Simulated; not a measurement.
# Zn2NiFeSb, r2SCAN: a self-consistent calculation at fixed positions

Program: an electronic-structure code (development build), plane waves with its own PAW datasets. The cell is a stack of two films. It was generated, and needn't be a real material.

## Input

Lengths are in Å, energies in eV and positions fractional. Keys for the starting density, mixing and convergence are left out.

```yaml
crystal:
  lattice:
    - [3.924475, -0.123023, 0.01779]
    - [2.068779, -3.534747, 0.001561]
    - [0.032132, 0.015296, 7.047232]
  atoms:
    - { symbol: Zn, position: [0.206482, 0.109083, 0.284964] }
    - { symbol: Ni, position: [0.906074, 0.764584, 0.164841] }
    - { symbol: Zn, position: [0.546652, 0.767206, 0.767456] }
    - { symbol: Fe, position: [0.816479, 0.133023, 0.555307] }
    - { symbol: Sb, position: [0.84272, 0.079016, 0.891611] }
kpoints:
  mp_grid: { grid: [5, 5, 3], shift: [0.0, 0.0, 0.5] }
magnetization:
  spin_polarized: false
scf:
  occupations: { method: fermi_dirac }
  lower_state_search: "off"
hamiltonian:
  pseudopotentials: { kind: paw }
  xc: r2scan
basis:
  ecutwfc: 500
```

## Result

- Free energy: -23476.1325 eV per cell, -4695.2265 eV per atom (its zero depends on the PAW datasets)
- Energy extrapolated to zero smearing: -23476.0393 eV per cell
- Valence electrons: 73
- k-points at the start of the run: 38
- Spin: not polarised

Electrons near each atom are the smooth valence density's integral over a sphere (radii in Å: Zn 1.40, Ni 1.38, Fe 1.40, Sb 1.40). The spheres may overlap, only waves up to 11 Å⁻¹ are summed, and the values aren't ionic charges.

| Atom | Electrons |
|---|---|
| Zn 1 | 11.29 |
| Ni 2 | 17.68 |
| Zn 3 | 11.66 |
| Fe 4 | 15.40 |
| Sb 5 | 13.58 |

Long-wave Fourier components of the smooth valence density, as its integral over the cell times exp(-iG·r), in electrons:

| h k l | d, Å | Re | Im |
|---|---|---|---|
| 0 0 1 | 7.047 | 3.77 | -0.94 |
| 0 0 2 | 3.523 | -12.7 | -5.17 |
| 1 1 0 | 3.506 | 6.41 | 4.66 |
| 0 1 0 | 3.468 | 26.4 | 3.92 |
| 1 0 0 | 3.325 | 16.0 | 21.1 |
| 1 1 1 | 3.147 | -0.42 | 21.7 |
| 1 1 -1 | 3.132 | -13.9 | -7.53 |
| 0 1 -1 | 3.118 | -5.55 | 12.9 |
| 0 1 1 | 3.106 | 2.01 | 14.9 |
| 1 0 1 | 3.019 | -8.31 | -13.4 |
| 1 0 -1 | 2.995 | 15.8 | 17.2 |
| 1 1 2 | 2.493 | 29.7 | 14.4 |
| 1 1 -2 | 2.478 | 4.43 | 7.40 |
| 0 1 -2 | 2.478 | -9.78 | -18.8 |

This state isn't known to be the ground state.
